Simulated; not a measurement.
# La2Se2, PBE: a self-consistent calculation at fixed positions

Program: an electronic-structure code (development build), plane waves with its own PAW datasets. The cell is strained, with displaced atoms. It was generated, and needn't be a real material.

## Input

Lengths are in Å, energies in eV and positions fractional. Keys for the starting density, mixing and convergence are left out.

```yaml
crystal:
  lattice:
    - [-3.080094, 0.123872, 3.040486]
    - [3.014869, 0.081636, 2.97526]
    - [-0.042236, 6.087542, 0.205507]
  atoms:
    - { symbol: La, position: [0.986834, 0.004118, 0.004361] }
    - { symbol: La, position: [0.516422, 0.474856, 0.470005] }
    - { symbol: Se, position: [0.007171, 0.019973, 0.499478] }
    - { symbol: Se, position: [0.495656, 0.493594, 0.98836] }
kpoints:
  mp_grid: { grid: [4, 4, 3], shift: [0.5, 0.0, 0.0] }
magnetization:
  spin_polarized: false
scf:
  occupations: { method: fermi_dirac }
  lower_state_search: "off"
hamiltonian:
  pseudopotentials: { kind: paw }
  xc: pbe
basis:
  ecutwfc: 420
```

## Result

- Free energy: -23446.0718 eV per cell, -5861.5180 eV per atom (its zero depends on the PAW datasets)
- Energy extrapolated to zero smearing: -23446.0220 eV per cell
- Valence electrons: 54
- k-points at the start of the run: 24
- Spin: not polarised

Electrons near each atom are the smooth valence density's integral over a sphere (radii in Å: La 1.40, Se 1.40). The spheres may overlap, only waves up to 11 Å⁻¹ are summed, and the values aren't ionic charges.

| Atom | Electrons |
|---|---|
| La 1 | 8.25 |
| La 2 | 8.26 |
| Se 3 | 15.20 |
| Se 4 | 15.19 |

Long-wave Fourier components of the smooth valence density, as its integral over the cell times exp(-iG·r), in electrons:

| h k l | d, Å | Re | Im |
|---|---|---|---|
| 0 0 1 | 6.077 | 0.11 | -0.80 |
| 1 0 0 | 4.322 | 0.00 | 0.26 |
| 0 1 0 | 4.233 | -0.02 | -3.34 |
| 1 0 1 | 3.622 | -13.7 | 0.04 |
| 0 1 1 | 3.538 | -14.0 | 1.59 |
| 1 0 -1 | 3.430 | -14.1 | 0.24 |
| 0 1 -1 | 3.412 | -13.7 | 1.77 |
| 1 -1 0 | 3.047 | 30.1 | 0.13 |
| 0 0 2 | 3.038 | 29.8 | 2.95 |
| 1 1 0 | 3.002 | 29.6 | -0.67 |
| 1 1 1 | 2.767 | 0.14 | 2.43 |
| 1 -1 1 | 2.738 | 0.02 | 0.26 |
| 1 -1 -1 | 2.710 | 0.29 | 0.23 |
| 1 1 -1 | 2.622 | 0.16 | 2.34 |

This state isn't known to be the ground state.
